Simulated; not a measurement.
# CsNdCl3, BLYP with spin-orbit coupling: a self-consistent calculation at fixed positions

Program: an electronic-structure code (development build), plane waves with its own PAW datasets. The cell is a known structure type with other elements put in, at an estimated volume. It was generated, and needn't be a real material.

## Input

Lengths are in Å, energies in eV and positions fractional. Keys for the starting density, mixing and convergence are left out.

```yaml
crystal:
  lattice:
    - [5.505536, 0.0, 0.0]
    - [0.0, 5.505536, 0.0]
    - [0.0, 0.0, 5.536079]
  atoms:
    - { symbol: Cs, position: [0.0, 0.0, 0.0] }
    - { symbol: Nd, position: [0.5, 0.5, 0.512], spin: 3, spin_axis: [1.0, 0.0, 0.0] }
    - { symbol: Cl, position: [0.5, 0.5, 0.974] }
    - { symbol: Cl, position: [0.0, 0.5, 0.5] }
    - { symbol: Cl, position: [0.5, 0.0, 0.5] }
kpoints:
  mp_grid: { grid: [3, 3, 3], shift: [0.0, 0.0, 0.5] }
magnetization:
  noncollinear: true
  spin_orbit: true
scf:
  occupations: { method: fermi_dirac, width: 0.0403 }
hamiltonian:
  pseudopotentials: { kind: paw_fr }
  xc: blyp
basis:
  ecutwfc: 420
```

## Result

- Free energy: -16316.5026 eV per cell, -3263.3005 eV per atom (its zero depends on the PAW datasets)
- Energy extrapolated to zero smearing: -16316.4949 eV per cell
- Valence electrons: 44
- k-points at the start of the run: 12
- Spin: spinor wavefunctions
- Total spin moment of the cell: about (4.0, 0.0, 0.0) μB

Electrons near each atom are the smooth valence density's integral over a sphere (radii in Å: Cs 1.40, Nd 1.40, Cl 1.28). The spheres may overlap, only waves up to 11 Å⁻¹ are summed, and the values aren't ionic charges. The spin moments are the program's own, under a smooth weight round each atom that overlaps its neighbours', so an atom can show some of a neighbour's spin and they needn't add up to the total.

| Atom | Electrons | Spin moment (x, y, z), μB |
|---|---|---|
| Cs 1 | 6.66 | 0.01, 0.00, 0.00 |
| Nd 2 | 11.73 | 3.38, 0.00, 0.00 |
| Cl 3 | 6.29 | 0.02, 0.00, 0.00 |
| Cl 4 | 6.28 | 0.02, 0.00, 0.00 |
| Cl 5 | 6.28 | 0.02, 0.00, 0.00 |

Long-wave Fourier components of the smooth valence density, as its integral over the cell times exp(-iG·r), in electrons:

| h k l | d, Å | Re | Im |
|---|---|---|---|
| 0 0 1 | 5.536 | -10.5 | 1.77 |
| 0 1 0 | 5.505 | -10.4 | 0.00 |
| 1 0 0 | 5.505 | -10.4 | 0.00 |
| 0 1 1 | 3.904 | 8.51 | -1.44 |
| 0 1 -1 | 3.904 | 8.51 | 1.44 |
| 1 0 1 | 3.904 | 8.51 | -1.45 |
| 1 0 -1 | 3.904 | 8.51 | 1.45 |
| 1 1 0 | 3.893 | 8.44 | 0.00 |
| 1 -1 0 | 3.893 | 8.44 | 0.00 |
| 1 1 1 | 3.184 | 7.67 | 1.18 |
| 1 1 -1 | 3.184 | 7.67 | -1.18 |
| 1 -1 1 | 3.184 | 7.67 | 1.18 |
| 1 -1 -1 | 3.184 | 7.67 | -1.18 |
| 0 0 2 | 2.768 | 17.8 | 0.14 |

A later search on this cell and these settings reached a lower state, so the state above isn't the ground state. An open f shell has many self-consistent states, and a run often ends in a higher one.
